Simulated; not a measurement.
# Mo, a composed functional: a self-consistent calculation at fixed positions

Program: an electronic-structure code (development build), plane waves with its own PAW datasets. The cell is a known structure type with other elements put in, at an estimated volume. It was generated, and needn't be a real material.

## Input

Lengths are in Å, energies in eV and positions fractional. Keys for the starting density, mixing and convergence are left out.

```yaml
crystal:
  lattice:
    - [-1.616262, 1.616262, 1.616262]
    - [1.616262, -1.616262, 1.616262]
    - [1.616262, 1.616262, -1.616262]
  atoms:
    - { symbol: Mo, position: [0.0, 0.0, 0.0] }
kpoints:
  mp_grid: { grid: [8, 8, 8], shift: [0.0, 0.0, 0.0] }
magnetization:
  spin_polarized: false
scf:
  occupations: { method: gaussian, width: 0.0208 }
  lower_state_search: "off"
hamiltonian:
  pseudopotentials: { kind: paw }
  xc:
    exchange: { pbe: { weight: 1.0, kappa: 0.553, mu: 0.1782 } }
    correlation: pbe
basis:
  ecutwfc: 420
```

## Result

- Free energy: -4923.9223 eV per cell, -4923.9223 eV per atom (its zero depends on the PAW datasets)
- Energy extrapolated to zero smearing: -4923.9222 eV per cell
- Valence electrons: 14
- k-points at the start of the run: 29
- Spin: not polarised

Electrons near each atom are the smooth valence density's integral over a sphere (radii in Å: Mo 1.40). The spheres may overlap, only waves up to 11 Å⁻¹ are summed, and the values aren't ionic charges.

| Atom | Electrons |
|---|---|
| Mo 1 | 12.64 |

Long-wave Fourier components of the smooth valence density, as its integral over the cell times exp(-iG·r), in electrons:

| h k l | d, Å | Re | Im |
|---|---|---|---|
| 1 0 0 | 2.286 | 5.37 | 0.00 |
| 0 0 1 | 2.286 | 5.37 | 0.00 |
| 0 1 0 | 2.286 | 5.37 | 0.00 |
| 0 1 -1 | 2.286 | 5.37 | 0.00 |
| 1 0 -1 | 2.286 | 5.37 | 0.00 |
| 1 -1 0 | 2.286 | 5.37 | 0.00 |
| 1 1 -1 | 1.616 | 2.69 | 0.00 |
| 1 -1 1 | 1.616 | 2.69 | 0.00 |
| 1 -1 -1 | 1.616 | 2.69 | 0.00 |
| 0 1 1 | 1.320 | 1.45 | 0.00 |
| 0 1 -2 | 1.320 | 1.45 | 0.00 |
| 0 2 -1 | 1.320 | 1.45 | 0.00 |
| 1 0 1 | 1.320 | 1.45 | 0.00 |
| 1 1 0 | 1.320 | 1.45 | 0.00 |

This state isn't known to be the ground state.
